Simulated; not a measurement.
# Sb3Ti2Ag, r2SCAN: a self-consistent calculation at fixed positions

Program: an electronic-structure code (development build), plane waves with its own PAW datasets. The cell is a known structure type with other elements put in, at an estimated volume. It was generated, and needn't be a real material.

## Input

Lengths are in Å, energies in eV and positions fractional. Keys for the starting density, mixing and convergence are left out.

```yaml
crystal:
  lattice:
    - [3.956679, 0.0, 0.0]
    - [0.0, 3.956679, 0.0]
    - [0.0, 0.0, 8.716935]
  atoms:
    - { symbol: Sb, position: [0.0, 0.5, 0.3835] }
    - { symbol: Sb, position: [0.5, 0.0, 0.6165] }
    - { symbol: Ti, position: [0.0, 0.5, 0.7315] }
    - { symbol: Ti, position: [0.5, 0.0, 0.2685] }
    - { symbol: Sb, position: [0.5, 0.5, 0.0] }
    - { symbol: Ag, position: [0.0, 0.0, 0.0] }
kpoints:
  mp_grid: { grid: [5, 5, 2], shift: [0.0, 0.0, 0.5] }
magnetization:
  spin_polarized: false
scf:
  occupations: { method: fermi_dirac, width: 0.0993 }
  lower_state_search: "off"
hamiltonian:
  pseudopotentials: { kind: paw }
  xc: r2scan
basis:
  ecutwfc: 500
```

## Result

- Free energy: -32111.5867 eV per cell, -5351.9311 eV per atom (its zero depends on the PAW datasets)
- Energy extrapolated to zero smearing: -32111.5306 eV per cell
- Valence electrons: 88
- k-points at the start of the run: 6
- Spin: not polarised

Electrons near each atom are the smooth valence density's integral over a sphere (radii in Å: Sb 1.40, Ti 1.40, Ag 1.40). The spheres may overlap, only waves up to 11 Å⁻¹ are summed, and the values aren't ionic charges.

| Atom | Electrons |
|---|---|
| Sb 1 | 13.12 |
| Sb 2 | 13.12 |
| Ti 3 | 10.58 |
| Ti 4 | 10.58 |
| Sb 5 | 13.20 |
| Ag 6 | 18.19 |

Long-wave Fourier components of the smooth valence density, as its integral over the cell times exp(-iG·r), in electrons:

| h k l | d, Å | Re | Im |
|---|---|---|---|
| 0 0 1 | 8.717 | 8.60 | 0.00 |
| 0 0 2 | 4.359 | 11.4 | 0.00 |
| 0 1 0 | 3.957 | 4.01 | 0.00 |
| 1 0 0 | 3.957 | 4.01 | 0.00 |
| 0 1 1 | 3.603 | 3.98 | -2.68 |
| 0 1 -1 | 3.603 | 3.98 | 2.68 |
| 1 0 1 | 3.603 | 3.98 | 2.68 |
| 1 0 -1 | 3.603 | 3.98 | -2.68 |
| 0 1 2 | 2.930 | 3.73 | -14.0 |
| 0 1 -2 | 2.930 | 3.73 | 14.0 |
| 1 0 2 | 2.930 | 3.73 | 14.0 |
| 1 0 -2 | 2.930 | 3.73 | -14.0 |
| 0 0 3 | 2.906 | 36.0 | 0.00 |
| 1 1 0 | 2.798 | -9.93 | 0.00 |

This state isn't known to be the ground state.
